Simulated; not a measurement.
# CaVC2O6, a composed functional: a self-consistent calculation at fixed positions

Program: an electronic-structure code (development build), plane waves with its own PAW datasets. The cell is a known structure type with other elements put in, at an estimated volume. It was generated, and needn't be a real material.

## Input

Lengths are in Å, energies in eV and positions fractional. Keys for the starting density, mixing and convergence are left out.

```yaml
crystal:
  lattice:
    - [2.40629295, 4.16782006, 0.0]
    - [-2.40629295, 4.16782006, 0.0]
    - [0.0, -2.77854368, 5.37329452]
  atoms:
    - { symbol: Ca, position: [0.0, 0.0, 0.0] }
    - { symbol: V, position: [0.5, 0.5, 0.5] }
    - { symbol: C, position: [0.24305, 0.24305, 0.72915] }
    - { symbol: C, position: [0.75695, 0.75695, 0.27085] }
    - { symbol: O, position: [0.48986, 0.96166, 0.73248] }
    - { symbol: O, position: [0.28096, 0.48986, 0.73248] }
    - { symbol: O, position: [0.96166, 0.28096, 0.73248] }
    - { symbol: O, position: [0.51014, 0.03834, 0.26752] }
    - { symbol: O, position: [0.71904, 0.51014, 0.26752] }
    - { symbol: O, position: [0.03834, 0.71904, 0.26752] }
kpoints:
  mp_grid: { grid: [5, 5, 4], shift: [0.0, 0.0, 0.5] }
magnetization:
  spin_polarized: false
scf:
  occupations: { method: cold, width: 0.1631 }
  lower_state_search: "off"
hamiltonian:
  pseudopotentials: { kind: paw }
  xc: { exchange: { slater: 0.84, rpw86: 0.16 }, correlation: lda }
basis:
  ecutwfc: 420
```

## Result

- Free energy: -8512.6454 eV per cell, -851.2645 eV per atom (its zero depends on the PAW datasets)
- Energy extrapolated to zero smearing: -8512.6268 eV per cell
- Valence electrons: 67
- k-points at the start of the run: 50
- Spin: not polarised

Electrons near each atom are the smooth valence density's integral over a sphere (radii in Å: Ca 1.40, V 1.40, C 1.06, O 0.95). The spheres may overlap, only waves up to 11 Å⁻¹ are summed, and the values aren't ionic charges.

| Atom | Electrons |
|---|---|
| Ca 1 | 8.50 |
| V 2 | 12.40 |
| C 3 | 6.05 |
| C 4 | 6.05 |
| O 5 | 5.98 |
| O 6 | 5.98 |
| O 7 | 5.98 |
| O 8 | 5.98 |
| O 9 | 5.98 |
| O 10 | 5.98 |

Long-wave Fourier components of the smooth valence density, as its integral over the cell times exp(-iG·r), in electrons:

| h k l | d, Å | Re | Im |
|---|---|---|---|
| 0 0 1 | 5.373 | -7.55 | 0.00 |
| 0 1 0 | 4.035 | -4.99 | 0.00 |
| 1 0 0 | 4.035 | -4.99 | 0.00 |
| 1 1 -1 | 4.035 | -4.99 | 0.00 |
| 0 1 -1 | 3.702 | 3.42 | 0.00 |
| 1 0 -1 | 3.702 | 3.42 | 0.00 |
| 1 1 0 | 3.702 | 3.42 | 0.00 |
| 0 1 1 | 2.897 | 24.6 | 0.00 |
| 1 0 1 | 2.897 | 24.6 | 0.00 |
| 1 1 -2 | 2.897 | 24.6 | 0.00 |
| 0 0 2 | 2.687 | -14.9 | 0.00 |
| 1 1 1 | 2.550 | 1.22 | 0.00 |
| 0 1 -2 | 2.550 | 1.22 | 0.00 |
| 1 0 -2 | 2.550 | 1.22 | 0.00 |

This state isn't known to be the ground state.
